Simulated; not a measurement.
# SmIn3, a composed functional: a self-consistent calculation at fixed positions

Program: an electronic-structure code (development build), plane waves with its own PAW datasets. The cell matches entry 1539321 of the Crystallography Open Database, at 0.980 times its volume per atom.

## Input

Lengths are in Å, energies in eV and positions fractional. Keys for the starting density, mixing and convergence are left out.

```yaml
crystal:
  lattice:
    - [4.5891195, 0.0, 0.0]
    - [0.0, 4.5891195, 0.0]
    - [0.0, 0.0, 4.5891195]
  atoms:
    - { symbol: Sm, position: [0.0, 0.0, 0.0] }
    - { symbol: In, position: [0.0, 0.5, 0.5] }
    - { symbol: In, position: [0.5, 0.0, 0.5] }
    - { symbol: In, position: [0.5, 0.5, 0.0] }
kpoints:
  mp_grid: { grid: [4, 4, 4], shift: [0.5, 0.5, 0.5] }
magnetization:
  spin_polarized: false
scf:
  occupations: { method: fermi_dirac, width: 0.0212 }
  lower_state_search: "off"
hamiltonian:
  pseudopotentials: { kind: paw }
  xc:
    exchange: { pbe: { weight: 1.0, kappa: 0.472, mu: 0.264 } }
    correlation: pbesol
basis:
  ecutwfc: 420
```

## Result

- Free energy: -25169.2886 eV per cell, -6292.3222 eV per atom (its zero depends on the PAW datasets)
- Energy extrapolated to zero smearing: -25169.2797 eV per cell
- Valence electrons: 55
- k-points at the start of the run: 4
- Spin: not polarised

Electrons near each atom are the smooth valence density's integral over a sphere (radii in Å: Sm 1.40, In 1.40). The spheres may overlap, only waves up to 11 Å⁻¹ are summed, and the values aren't ionic charges.

| Atom | Electrons |
|---|---|
| Sm 1 | 13.80 |
| In 2 | 11.54 |
| In 3 | 11.54 |
| In 4 | 11.54 |

Long-wave Fourier components of the smooth valence density, as its integral over the cell times exp(-iG·r), in electrons:

| h k l | d, Å | Re | Im |
|---|---|---|---|
| 0 0 1 | 4.589 | 1.89 | 0.00 |
| 0 1 0 | 4.589 | 1.89 | 0.00 |
| 1 0 0 | 4.589 | 1.89 | 0.00 |
| 0 1 1 | 3.245 | 1.16 | 0.00 |
| 0 1 -1 | 3.245 | 1.16 | 0.00 |
| 1 0 1 | 3.245 | 1.16 | 0.00 |
| 1 0 -1 | 3.245 | 1.16 | 0.00 |
| 1 1 0 | 3.245 | 1.16 | 0.00 |
| 1 -1 0 | 3.245 | 1.16 | 0.00 |
| 1 1 1 | 2.650 | 27.6 | 0.00 |
| 1 1 -1 | 2.650 | 27.6 | 0.00 |
| 1 -1 1 | 2.650 | 27.6 | 0.00 |
| 1 -1 -1 | 2.650 | 27.6 | 0.00 |
| 0 0 2 | 2.295 | 23.4 | 0.00 |

This state isn't known to be the ground state.
